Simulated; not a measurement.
# C4B4La2, r2SCAN: a self-consistent calculation at fixed positions

Program: an electronic-structure code (development build), plane waves with its own PAW datasets. The cell is a known structure type with other elements put in, at an estimated volume. It was generated, and needn't be a real material.

## Input

Lengths are in Å, energies in eV and positions fractional. Keys for the starting density, mixing and convergence are left out.

```yaml
crystal:
  lattice:
    - [5.477519, 0.0, 0.0]
    - [0.0, 5.477519, 0.0]
    - [0.0, 0.0, 3.832961]
  atoms:
    - { symbol: C, position: [0.161, 0.661, 0.5] }
    - { symbol: C, position: [0.339, 0.161, 0.5] }
    - { symbol: C, position: [0.839, 0.339, 0.5] }
    - { symbol: C, position: [0.661, 0.839, 0.5] }
    - { symbol: B, position: [0.361, 0.861, 0.5] }
    - { symbol: B, position: [0.139, 0.361, 0.5] }
    - { symbol: B, position: [0.639, 0.139, 0.5] }
    - { symbol: B, position: [0.861, 0.639, 0.5] }
    - { symbol: La, position: [0.0, 0.0, 0.0] }
    - { symbol: La, position: [0.5, 0.5, 0.0] }
kpoints:
  mp_grid: { grid: [4, 4, 5], shift: [0.0, 0.0, 0.5] }
magnetization:
  spin_polarized: false
scf:
  occupations: { method: fermi_dirac }
  lower_state_search: "off"
hamiltonian:
  pseudopotentials: { kind: paw }
  xc: r2scan
basis:
  ecutwfc: 500
```

## Result

- Free energy: -14167.3063 eV per cell, -1416.7306 eV per atom (its zero depends on the PAW datasets)
- Energy extrapolated to zero smearing: -14167.2745 eV per cell
- Valence electrons: 50
- k-points at the start of the run: 18
- Spin: not polarised

Electrons near each atom are the smooth valence density's integral over a sphere (radii in Å: C 1.06, B 1.15, La 1.40). The spheres may overlap, only waves up to 11 Å⁻¹ are summed, and the values aren't ionic charges.

| Atom | Electrons |
|---|---|
| C 1 | 4.23 |
| C 2 | 4.23 |
| C 3 | 4.23 |
| C 4 | 4.23 |
| B 5 | 3.63 |
| B 6 | 3.63 |
| B 7 | 3.63 |
| B 8 | 3.63 |
| La 9 | 8.30 |
| La 10 | 8.30 |

Long-wave Fourier components of the smooth valence density, as its integral over the cell times exp(-iG·r), in electrons:

| h k l | d, Å | Re | Im |
|---|---|---|---|
| 1 1 0 | 3.873 | 5.10 | 0.00 |
| 1 -1 0 | 3.873 | 5.10 | 0.00 |
| 0 0 1 | 3.833 | -7.81 | 0.00 |
| 0 2 0 | 2.739 | 1.83 | 0.00 |
| 2 0 0 | 2.739 | 1.83 | 0.00 |
| 1 1 1 | 2.724 | 11.0 | 0.00 |
| 1 1 -1 | 2.724 | 11.0 | 0.00 |
| 1 -1 1 | 2.724 | 11.0 | 0.00 |
| 1 -1 -1 | 2.724 | 11.0 | 0.00 |
| 1 2 0 | 2.450 | -2.94 | 0.00 |
| 1 -2 0 | 2.450 | 2.94 | 0.00 |
| 2 1 0 | 2.450 | 2.94 | 0.00 |
| 2 -1 0 | 2.450 | -2.94 | 0.00 |
| 0 2 1 | 2.228 | 7.55 | 0.00 |

This state isn't known to be the ground state.
